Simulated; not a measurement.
# Zn2Co2P2F2, r2SCAN +U: a self-consistent calculation at fixed positions

Program: an electronic-structure code (development build), plane waves with its own PAW datasets. The cell is a known structure type with other elements put in, at an estimated volume. It was generated, and needn't be a real material.

## Input

Lengths are in Å, energies in eV and positions fractional. Keys for the starting density, mixing and convergence are left out.

```yaml
crystal:
  lattice:
    - [3.61185758, 0.0, 0.0]
    - [0.0, 3.61185758, 0.0]
    - [0.0, 0.0, 8.21850297]
  atoms:
    - { symbol: Zn, position: [0.25, 0.25, 0.33177], spin: 0.0 }
    - { symbol: Zn, position: [0.75, 0.75, 0.66823], spin: 0.0 }
    - { symbol: Co, position: [0.25, 0.75, 0.0], spin: 3.0 }
    - { symbol: Co, position: [0.75, 0.25, 0.0], spin: -3.0 }
    - { symbol: P, position: [0.75, 0.75, 0.1491], spin: 0.0 }
    - { symbol: P, position: [0.25, 0.25, 0.8509], spin: 0.0 }
    - { symbol: F, position: [0.25, 0.75, 0.5], spin: 0.0 }
    - { symbol: F, position: [0.75, 0.25, 0.5], spin: 0.0 }
kpoints:
  mp_grid: { grid: [5, 5, 3], shift: [0.5, 0.5, 0.5] }
magnetization:
  spin_polarized: true
scf:
  occupations: { method: cold, width: 0.0129 }
hamiltonian:
  pseudopotentials: { kind: paw }
  xc: r2scan
  hubbard:
    projectors: all-electron-ortho-atomic
    sites: [{ species: Co, l: d, u_eff: 6.93 }]
basis:
  ecutwfc: 500
```

## Result

- Free energy: -20046.0504 eV per cell, -2505.7563 eV per atom (its zero depends on the PAW datasets)
- Energy extrapolated to zero smearing: -20046.0504 eV per cell
- Valence electrons: 82
- k-points at the start of the run: 12
- Spin: collinear
- Total spin moment of the cell: about -0.2 μB

Electrons near each atom are the smooth valence density's integral over a sphere (radii in Å: Zn 1.40, Co 1.39, P 1.39, F 0.96). The spheres may overlap, only waves up to 11 Å⁻¹ are summed, and the values aren't ionic charges. The spin moments are the program's own, from other spheres that don't overlap.

| Atom | Electrons | Spin moment, μB |
|---|---|---|
| Zn 1 | 10.77 | 0.00 |
| Zn 2 | 10.77 | 0.00 |
| Co 3 | 17.44 | 1.75 |
| Co 4 | 17.42 | -1.81 |
| P 5 | 5.12 | -0.04 |
| P 6 | 5.12 | -0.04 |
| F 7 | 6.71 | 0.00 |
| F 8 | 6.71 | 0.00 |

Long-wave Fourier components of the smooth valence density, as its integral over the cell times exp(-iG·r), in electrons:

| h k l | d, Å | Re | Im |
|---|---|---|---|
| 0 0 1 | 8.219 | 12.9 | 0.00 |
| 0 0 2 | 4.109 | 29.3 | 0.00 |
| 0 1 1 | 3.307 | -11.8 | 0.01 |
| 0 1 -1 | 3.307 | 11.8 | 0.01 |
| 1 0 1 | 3.307 | -11.8 | -0.01 |
| 1 0 -1 | 3.307 | 11.8 | -0.01 |
| 0 0 3 | 2.740 | 26.8 | 0.00 |
| 0 1 2 | 2.713 | 16.1 | 0.00 |
| 0 1 -2 | 2.713 | -16.1 | 0.00 |
| 1 0 2 | 2.713 | 16.1 | 0.00 |
| 1 0 -2 | 2.713 | -16.1 | 0.00 |
| 1 1 0 | 2.554 | 15.3 | 0.00 |
| 1 -1 0 | 2.554 | -15.3 | 0.00 |
| 1 1 1 | 2.439 | 18.8 | 0.00 |

This state isn't known to be the ground state.
